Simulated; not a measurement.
# CsCd, r2SCAN: a self-consistent calculation at fixed positions

Program: an electronic-structure code (development build), plane waves with its own PAW datasets. The cell is a known structure type with other elements put in, then strained and with its atoms displaced. It was generated, and needn't be a real material.

## Input

Lengths are in Å, energies in eV and positions fractional. Keys for the starting density, mixing and convergence are left out.

```yaml
crystal:
  lattice:
    - [4.2628, 0.041864, 0.020447]
    - [0.041864, 4.397047, 0.006605]
    - [0.020447, 0.006605, 4.216636]
  atoms:
    - { symbol: Cs, position: [0.023267, 0.020138, 0.002662] }
    - { symbol: Cd, position: [0.475012, 0.487132, 0.481889] }
kpoints:
  mp_grid: { grid: [4, 4, 4], shift: [0.0, 0.0, 0.5] }
magnetization:
  spin_polarized: false
scf:
  occupations: { method: fermi_dirac, width: 0.0251 }
  lower_state_search: "off"
hamiltonian:
  pseudopotentials: { kind: paw }
  xc: r2scan
basis:
  ecutwfc: 500
```

## Result

- Free energy: -13953.7254 eV per cell, -6976.8627 eV per atom (its zero depends on the PAW datasets)
- Energy extrapolated to zero smearing: -13953.7225 eV per cell
- Valence electrons: 29
- k-points at the start of the run: 32
- Spin: not polarised

Electrons near each atom are the smooth valence density's integral over a sphere (radii in Å: Cs 1.40, Cd 1.40). The spheres may overlap, only waves up to 11 Å⁻¹ are summed, and the values aren't ionic charges.

| Atom | Electrons |
|---|---|
| Cs 1 | 6.70 |
| Cd 2 | 18.69 |

Long-wave Fourier components of the smooth valence density, as its integral over the cell times exp(-iG·r), in electrons:

| h k l | d, Å | Re | Im |
|---|---|---|---|
| 0 1 0 | 4.396 | -11.3 | -1.97 |
| 1 0 0 | 4.262 | -11.1 | -3.25 |
| 0 0 1 | 4.216 | -11.1 | -1.91 |
| 1 1 0 | 3.090 | 16.3 | 2.40 |
| 0 1 1 | 3.048 | 16.4 | 2.20 |
| 0 1 -1 | 3.039 | 16.6 | -0.78 |
| 1 -1 0 | 3.031 | 16.5 | 0.97 |
| 1 0 1 | 3.012 | 15.9 | 3.13 |
| 1 0 -1 | 2.983 | 16.3 | 0.20 |
| 1 1 1 | 2.503 | -9.13 | -4.57 |
| 1 1 -1 | 2.482 | -9.72 | -1.91 |
| 1 -1 1 | 2.467 | -9.51 | -2.25 |
| 1 -1 -1 | 2.455 | -9.70 | 0.43 |
| 0 2 0 | 2.198 | 11.3 | 1.39 |

This state isn't known to be the ground state.
